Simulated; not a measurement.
# Eu2Ca2H6, PBE +U: a self-consistent calculation at fixed positions

Program: an electronic-structure code (development build), plane waves with its own PAW datasets. The cell is a known structure type with other elements put in, at an estimated volume. It was generated, and needn't be a real material.

## Input

Lengths are in Å, energies in eV and positions fractional. Keys for the starting density, mixing and convergence are left out.

```yaml
crystal:
  lattice:
    - [4.34068477, 4.34068477, 0.0]
    - [0.0, 4.34068477, 4.34068477]
    - [4.34068477, 0.0, 4.34068477]
  atoms:
    - { symbol: Eu, position: [0.0, 0.0, 0.0], spin: 7.0 }
    - { symbol: Eu, position: [0.5, 0.5, 0.5], spin: -7.0 }
    - { symbol: Ca, position: [0.25, 0.25, 0.25] }
    - { symbol: Ca, position: [0.75, 0.75, 0.75] }
    - { symbol: H, position: [0.0, 0.5, 0.0] }
    - { symbol: H, position: [0.5, 0.0, 0.5] }
    - { symbol: H, position: [0.0, 0.0, 0.5] }
    - { symbol: H, position: [0.5, 0.5, 0.0] }
    - { symbol: H, position: [0.0, 0.5, 0.5] }
    - { symbol: H, position: [0.5, 0.0, 0.0] }
kpoints:
  mp_grid: { grid: [4, 4, 4], shift: [0.0, 0.0, 0.0] }
magnetization:
  spin_polarized: true
scf:
  occupations: { method: tetrahedron }
hamiltonian:
  pseudopotentials: { kind: paw }
  xc: pbe
  hubbard:
    projectors: all-electron-ortho-atomic
    sites: [{ species: Eu, l: f, u_eff: 5.34 }]
basis:
  ecutwfc: 420
```

## Result

- Free energy: -21264.9190 eV per cell, -2126.4919 eV per atom (its zero depends on the PAW datasets)
- Valence electrons: 60
- k-points at the start of the run: 8
- Spin: collinear
- Total spin moment of the cell: about 0.0 μB

Electrons near each atom are the smooth valence density's integral over a sphere (radii in Å: Eu 1.40, Ca 1.40, H 0.66). The spheres may overlap, only waves up to 11 Å⁻¹ are summed, and the values aren't ionic charges. The spin moments are the program's own, from other spheres that don't overlap.

| Atom | Electrons | Spin moment, μB |
|---|---|---|
| Eu 1 | 14.76 | 6.95 |
| Eu 2 | 14.76 | -6.95 |
| Ca 3 | 8.61 | 0.00 |
| Ca 4 | 8.61 | 0.00 |
| H 5 | 0.64 | 0.00 |
| H 6 | 0.64 | 0.00 |
| H 7 | 0.64 | 0.00 |
| H 8 | 0.64 | 0.00 |
| H 9 | 0.64 | 0.00 |
| H 10 | 0.64 | 0.00 |

Long-wave Fourier components of the smooth valence density, as its integral over the cell times exp(-iG·r), in electrons:

| h k l | d, Å | Re | Im |
|---|---|---|---|
| 0 1 1 | 4.341 | 8.68 | 0.00 |
| 1 0 1 | 4.341 | 8.68 | 0.00 |
| 1 1 0 | 4.341 | 8.68 | 0.00 |
| 0 1 -1 | 3.069 | 29.8 | 0.00 |
| 1 0 -1 | 3.069 | 29.8 | 0.00 |
| 1 1 2 | 3.069 | 29.8 | 0.00 |
| 1 2 1 | 3.069 | 29.8 | 0.00 |
| 1 -1 0 | 3.069 | 29.8 | 0.00 |
| 2 1 1 | 3.069 | 29.8 | 0.00 |
| 0 0 2 | 2.506 | 10.8 | 0.00 |
| 0 2 0 | 2.506 | 10.8 | 0.00 |
| 2 0 0 | 2.506 | 10.8 | 0.00 |
| 2 2 2 | 2.506 | 10.8 | 0.00 |
| 0 2 2 | 2.170 | 25.3 | 0.00 |

This state isn't known to be the ground state.
